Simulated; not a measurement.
# BRh3Dy, PBE +U: a self-consistent calculation at fixed positions

Program: an electronic-structure code (development build), plane waves with its own PAW datasets. The cell is strained, with displaced atoms. It was generated, and needn't be a real material.

## Input

Lengths are in Å, energies in eV and positions fractional. Keys for the starting density, mixing and convergence are left out.

```yaml
crystal:
  lattice:
    - [4.267671, 0.038477, 0.008644]
    - [0.038477, 4.224744, 0.027786]
    - [0.008644, 0.027786, 4.272405]
  atoms:
    - { symbol: B, position: [0.502248, 0.486551, 0.48391] }
    - { symbol: Rh, position: [0.979337, 0.517903, 0.487699], spin: 1.0 }
    - { symbol: Rh, position: [0.488552, 0.994632, 0.511167], spin: 1.0 }
    - { symbol: Rh, position: [0.507673, 0.478246, 0.011521], spin: 1.0 }
    - { symbol: Dy, position: [0.009187, 0.021528, 0.993012], spin: 5.0 }
kpoints:
  mp_grid: { grid: [4, 4, 4], shift: [0.5, 0.5, 0.5] }
magnetization:
  spin_polarized: true
scf:
  occupations: { method: fermi_dirac, width: 0.0479 }
hamiltonian:
  pseudopotentials: { kind: paw }
  xc: pbe
  hubbard:
    projectors: all-electron-ortho-atomic
    sites:
      - { species: Dy, l: f, u_eff: 6.73 }
      - { species: Rh, l: d, u_eff: 2.32 }
basis:
  ecutwfc: 420
```

## Result

- Free energy: -29968.1075 eV per cell, -5993.6215 eV per atom (its zero depends on the PAW datasets)
- Energy extrapolated to zero smearing: -29968.1015 eV per cell
- Valence electrons: 74
- k-points at the start of the run: 32
- Spin: collinear
- Total spin moment of the cell: about 4.4 μB

Electrons near each atom are the smooth valence density's integral over a sphere (radii in Å: B 1.15, Rh 1.40, Dy 1.40). The spheres may overlap, only waves up to 11 Å⁻¹ are summed, and the values aren't ionic charges. The spin moments are the program's own, from other spheres that don't overlap.

| Atom | Electrons | Spin moment, μB |
|---|---|---|
| B 1 | 3.27 | 0.03 |
| Rh 2 | 16.43 | -0.24 |
| Rh 3 | 16.44 | -0.23 |
| Rh 4 | 16.45 | -0.23 |
| Dy 5 | 17.74 | 5.05 |

Long-wave Fourier components of the smooth valence density, as its integral over the cell times exp(-iG·r), in electrons:

| h k l | d, Å | Re | Im |
|---|---|---|---|
| 0 0 1 | 4.272 | -0.05 | -0.61 |
| 1 0 0 | 4.267 | -0.17 | 0.58 |
| 0 1 0 | 4.224 | 0.00 | -2.11 |
| 1 1 0 | 3.029 | 2.81 | -2.70 |
| 1 0 1 | 3.025 | 3.34 | -0.96 |
| 0 1 1 | 3.023 | 2.96 | -1.55 |
| 1 0 -1 | 3.013 | 2.84 | -0.77 |
| 0 1 -1 | 2.984 | 2.89 | -7.61 |
| 1 -1 0 | 2.975 | 3.07 | -4.13 |
| 1 1 1 | 2.485 | 36.4 | -0.44 |
| 1 1 -1 | 2.457 | 35.5 | 0.02 |
| 1 -1 -1 | 2.449 | 35.7 | 1.99 |
| 1 -1 1 | 2.434 | 34.9 | 1.51 |
| 0 0 2 | 2.136 | 31.6 | -0.04 |

This state isn't known to be the ground state. An open f shell has many self-consistent states, and a run often ends in a higher one.
